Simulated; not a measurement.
# Be2Ir4, a composed functional: a self-consistent calculation at fixed positions

Program: an electronic-structure code (development build), plane waves with its own PAW datasets. The cell is a known structure type with other elements put in, at an estimated volume. It was generated, and needn't be a real material.

## Input

Lengths are in Å, energies in eV and positions fractional. Keys for the starting density, mixing and convergence are left out.

```yaml
crystal:
  lattice:
    - [0.0, 3.32244882, 3.32244882]
    - [3.32244882, 0.0, 3.32244882]
    - [3.32244882, 3.32244882, 0.0]
  atoms:
    - { symbol: Be, position: [0.0, 0.0, 0.0] }
    - { symbol: Be, position: [0.25, 0.25, 0.25] }
    - { symbol: Ir, position: [0.625, 0.625, 0.625], spin: 1.0 }
    - { symbol: Ir, position: [0.125, 0.625, 0.625], spin: -1.0 }
    - { symbol: Ir, position: [0.625, 0.625, 0.125], spin: 1.0 }
    - { symbol: Ir, position: [0.625, 0.125, 0.625], spin: -1.0 }
kpoints:
  mp_grid: { grid: [5, 5, 5], shift: [0, 0, 0] }
magnetization:
  spin_polarized: true
scf:
  occupations: { method: fermi_dirac, width: 0.0539 }
hamiltonian:
  pseudopotentials: { kind: paw }
  xc:
    exchange: pbe
    correlation: pbe
    exx: { coeff: 0.424, omega: 0.171 }
basis:
  ecutwfc: 420
```

## Result

- Free energy: -47931.6502 eV per cell, -7988.6084 eV per atom (its zero depends on the PAW datasets)
- Energy extrapolated to zero smearing: -47931.6479 eV per cell
- Valence electrons: 72
- k-points at the start of the run: 27
- Spin: collinear
- Total spin moment of the cell: about 1.0 μB

Electrons near each atom are the smooth valence density's integral over a sphere (radii in Å: Be 1.31, Ir 1.40). The spheres may overlap, only waves up to 11 Å⁻¹ are summed, and the values aren't ionic charges. The spin moments are the program's own, from other spheres that don't overlap.

| Atom | Electrons | Spin moment, μB |
|---|---|---|
| Be 1 | 1.63 | -0.04 |
| Be 2 | 1.63 | -0.04 |
| Ir 3 | 17.28 | 0.27 |
| Ir 4 | 17.28 | 0.27 |
| Ir 5 | 17.28 | 0.27 |
| Ir 6 | 17.28 | 0.27 |

Long-wave Fourier components of the smooth valence density, as its integral over the cell times exp(-iG·r), in electrons:

| h k l | d, Å | Re | Im |
|---|---|---|---|
| 0 0 1 | 3.836 | -16.3 | 16.3 |
| 0 1 0 | 3.836 | -16.3 | 16.3 |
| 1 0 0 | 3.836 | -16.3 | 16.3 |
| 1 1 1 | 3.836 | -16.3 | -16.3 |
| 0 1 -1 | 2.349 | 0.12 | 0.00 |
| 1 0 -1 | 2.349 | 0.12 | 0.00 |
| 1 1 2 | 2.349 | 0.12 | 0.00 |
| 1 2 1 | 2.349 | 0.12 | 0.00 |
| 1 -1 0 | 2.349 | 0.12 | 0.00 |
| 2 1 1 | 2.349 | 0.12 | 0.00 |
| 0 1 2 | 2.003 | 8.05 | 8.05 |
| 0 2 1 | 2.003 | 8.05 | 8.05 |
| 1 0 2 | 2.003 | 8.05 | 8.05 |
| 1 1 -1 | 2.003 | 8.05 | -8.05 |

This state isn't known to be the ground state.
